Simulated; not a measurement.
# Zn2AuAg, PBE: a self-consistent calculation at fixed positions

Program: an electronic-structure code (development build), plane waves with its own PAW datasets. The cell is a known structure type with other elements put in, then strained and with its atoms displaced. It was generated, and needn't be a real material.

## Input

Lengths are in Å, energies in eV and positions fractional. Keys for the starting density, mixing and convergence are left out.

```yaml
crystal:
  lattice:
    - [0.018674, 3.245285, 3.172336]
    - [3.196634, -0.023204, 3.214213]
    - [3.125063, 3.215591, 0.048367]
  atoms:
    - { symbol: Zn, position: [0.248752, 0.233392, 0.248265] }
    - { symbol: Zn, position: [0.741688, 0.757654, 0.773974] }
    - { symbol: Au, position: [0.002023, 0.00523, 0.980368] }
    - { symbol: Ag, position: [0.516547, 0.495813, 0.494332] }
kpoints:
  mp_grid: { grid: [5, 5, 5], shift: [0.0, 0.0, 0.0] }
magnetization:
  spin_polarized: false
scf:
  occupations: { method: fermi_dirac }
  lower_state_search: "off"
hamiltonian:
  pseudopotentials: { kind: paw }
  xc: pbe
basis:
  ecutwfc: 420
```

## Result

- Free energy: -27378.5283 eV per cell, -6844.6321 eV per atom (its zero depends on the PAW datasets)
- Energy extrapolated to zero smearing: -27378.5148 eV per cell
- Valence electrons: 62
- k-points at the start of the run: 63
- Spin: not polarised

Electrons near each atom are the smooth valence density's integral over a sphere (radii in Å: Zn 1.40, Au 1.40, Ag 1.40). The spheres may overlap, only waves up to 11 Å⁻¹ are summed, and the values aren't ionic charges.

| Atom | Electrons |
|---|---|
| Zn 1 | 11.26 |
| Zn 2 | 11.27 |
| Au 3 | 17.88 |
| Ag 4 | 18.13 |

Long-wave Fourier components of the smooth valence density, as its integral over the cell times exp(-iG·r), in electrons:

| h k l | d, Å | Re | Im |
|---|---|---|---|
| 0 1 0 | 3.733 | 0.77 | -0.79 |
| 1 1 1 | 3.697 | -3.21 | 1.70 |
| 1 0 0 | 3.666 | -1.02 | 1.30 |
| 0 0 1 | 3.621 | 0.71 | 1.05 |
| 1 0 1 | 3.242 | 8.19 | 1.18 |
| 1 1 0 | 3.168 | 8.04 | -2.60 |
| 0 1 1 | 3.150 | 8.13 | 2.64 |
| 1 -1 0 | 2.278 | 32.3 | -1.07 |
| 2 1 1 | 2.268 | 32.1 | -0.61 |
| 1 2 1 | 2.267 | 31.9 | 0.46 |
| 0 1 -1 | 2.263 | 32.0 | -0.04 |
| 1 1 2 | 2.241 | 31.3 | 0.50 |
| 1 0 -1 | 2.203 | 31.0 | -1.05 |
| 1 -1 1 | 1.959 | -1.60 | 1.76 |

This state isn't known to be the ground state.
